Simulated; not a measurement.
# Sr2CuO4, a composed functional: a self-consistent calculation at fixed positions

Program: an electronic-structure code (development build), plane waves with its own PAW datasets. The cell is a known structure type with other elements put in, at an estimated volume. It was generated, and needn't be a real material.

## Input

Lengths are in Å, energies in eV and positions fractional. Keys for the starting density, mixing and convergence are left out.

```yaml
crystal:
  lattice:
    - [0.0, 3.89990743, 0.0]
    - [3.89990743, 0.0, 0.0]
    - [1.94995321, 1.94995321, -6.32580221]
  atoms:
    - { symbol: Sr, position: [0.355, 0.355, 0.29] }
    - { symbol: Sr, position: [0.645, 0.645, 0.71] }
    - { symbol: Cu, position: [0.0, 0.0, 0.0] }
    - { symbol: O, position: [0.5, 0.0, 0.0] }
    - { symbol: O, position: [0.0, 0.5, 0.0] }
    - { symbol: O, position: [0.152, 0.152, 0.696] }
    - { symbol: O, position: [0.848, 0.848, 0.304] }
kpoints:
  mp_grid: { grid: [5, 5, 3], shift: [0.5, 0.5, 0.5] }
magnetization:
  spin_polarized: false
scf:
  occupations: { method: fermi_dirac }
  lower_state_search: "off"
hamiltonian:
  pseudopotentials: { kind: paw }
  xc: { exchange: { slater: 0.76, b88: 0.24 }, correlation: lda }
basis:
  ecutwfc: 420
```

## Result

- Free energy: -15790.0227 eV per cell, -2255.7175 eV per atom (its zero depends on the PAW datasets)
- Energy extrapolated to zero smearing: -15789.9580 eV per cell
- Valence electrons: 63
- k-points at the start of the run: 24
- Spin: not polarised

Electrons near each atom are the smooth valence density's integral over a sphere (radii in Å: Sr 1.40, Cu 1.40, O 0.95). The spheres may overlap, only waves up to 11 Å⁻¹ are summed, and the values aren't ionic charges.

| Atom | Electrons |
|---|---|
| Sr 1 | 8.07 |
| Sr 2 | 8.07 |
| Cu 3 | 19.62 |
| O 4 | 5.60 |
| O 5 | 5.60 |
| O 6 | 5.55 |
| O 7 | 5.55 |

Long-wave Fourier components of the smooth valence density, as its integral over the cell times exp(-iG·r), in electrons:

| h k l | d, Å | Re | Im |
|---|---|---|---|
| 0 0 1 | 6.326 | 21.2 | 0.00 |
| 0 1 0 | 3.727 | 14.2 | 0.00 |
| 1 0 0 | 3.727 | 14.2 | 0.00 |
| 0 1 1 | 3.727 | 14.2 | 0.00 |
| 1 0 1 | 3.727 | 14.2 | 0.00 |
| 0 0 2 | 3.163 | 7.83 | 0.00 |
| 0 1 2 | 2.863 | 13.6 | 0.00 |
| 0 1 -1 | 2.863 | 13.6 | 0.00 |
| 1 0 2 | 2.863 | 13.6 | 0.00 |
| 1 0 -1 | 2.863 | 13.6 | 0.00 |
| 1 1 1 | 2.758 | 22.2 | 0.00 |
| 1 -1 0 | 2.758 | 22.2 | 0.00 |
| 1 1 0 | 2.528 | 0.79 | 0.00 |
| 1 1 2 | 2.528 | 0.79 | 0.00 |

This state isn't known to be the ground state.
